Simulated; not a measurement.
# Au2In4Yb2, r2SCAN: a self-consistent calculation at fixed positions

Program: an electronic-structure code (development build), plane waves with its own PAW datasets. The cell is strained, with displaced atoms. It was generated, and needn't be a real material.

## Input

Lengths are in Å, energies in eV and positions fractional. Keys for the starting density, mixing and convergence are left out.

```yaml
crystal:
  lattice:
    - [4.524735, -0.172845, 0.139495]
    - [2.466415, -5.431343, -0.121815]
    - [-0.231074, -0.2688, -7.426433]
  atoms:
    - { symbol: Au, position: [0.765228, 0.42995, 0.72339] }
    - { symbol: Au, position: [0.219652, 0.571002, 0.261298] }
    - { symbol: In, position: [0.355974, 0.247682, 0.956527] }
    - { symbol: In, position: [0.6166, 0.717486, 0.437925] }
    - { symbol: In, position: [0.65837, 0.758419, 0.055576] }
    - { symbol: In, position: [0.356104, 0.252884, 0.558003] }
    - { symbol: Yb, position: [0.047205, 0.861859, 0.751753] }
    - { symbol: Yb, position: [0.955501, 0.139418, 0.215071] }
kpoints:
  mp_grid: { grid: [5, 4, 3], shift: [0.0, 0.5, 0.5] }
magnetization:
  spin_polarized: true
scf:
  occupations: { method: fermi_dirac, width: 0.0149 }
hamiltonian:
  pseudopotentials: { kind: paw }
  xc: r2scan
basis:
  ecutwfc: 500
```

## Result

- Free energy: -76389.6591 eV per cell, -9548.7074 eV per atom (its zero depends on the PAW datasets)
- Energy extrapolated to zero smearing: -76389.6574 eV per cell
- Valence electrons: 138
- k-points at the start of the run: 30
- Spin: collinear, with every site's spin moment under 0.01 μB

Electrons near each atom are the smooth valence density's integral over a sphere (radii in Å: Au 1.40, In 1.40, Yb 1.40). The spheres may overlap, only waves up to 11 Å⁻¹ are summed, and the values aren't ionic charges.

| Atom | Electrons |
|---|---|
| Au 1 | 18.03 |
| Au 2 | 18.04 |
| In 3 | 11.64 |
| In 4 | 11.69 |
| In 5 | 11.66 |
| In 6 | 11.60 |
| Yb 7 | 22.02 |
| Yb 8 | 22.06 |

Long-wave Fourier components of the smooth valence density, as its integral over the cell times exp(-iG·r), in electrons:

| h k l | d, Å | Re | Im |
|---|---|---|---|
| 0 0 1 | 7.400 | 1.47 | -0.79 |
| 0 1 0 | 5.322 | -4.12 | -0.27 |
| 0 1 1 | 4.484 | 5.17 | -1.40 |
| 1 1 0 | 4.275 | 12.6 | -1.23 |
| 0 1 -1 | 4.174 | 12.4 | -3.50 |
| 1 0 0 | 4.037 | 16.7 | -0.73 |
| 1 1 -1 | 3.755 | 0.74 | 0.25 |
| 0 0 2 | 3.700 | -34.1 | -10.7 |
| 1 0 -1 | 3.682 | 12.6 | 1.27 |
| 1 1 1 | 3.651 | -2.75 | 3.62 |
| 1 0 1 | 3.420 | -2.20 | 0.75 |
| 0 1 2 | 3.152 | -10.0 | -6.10 |
| 0 1 -2 | 2.936 | 8.81 | 0.98 |
| 1 2 0 | 2.903 | 7.70 | 1.93 |

This state isn't known to be the ground state.
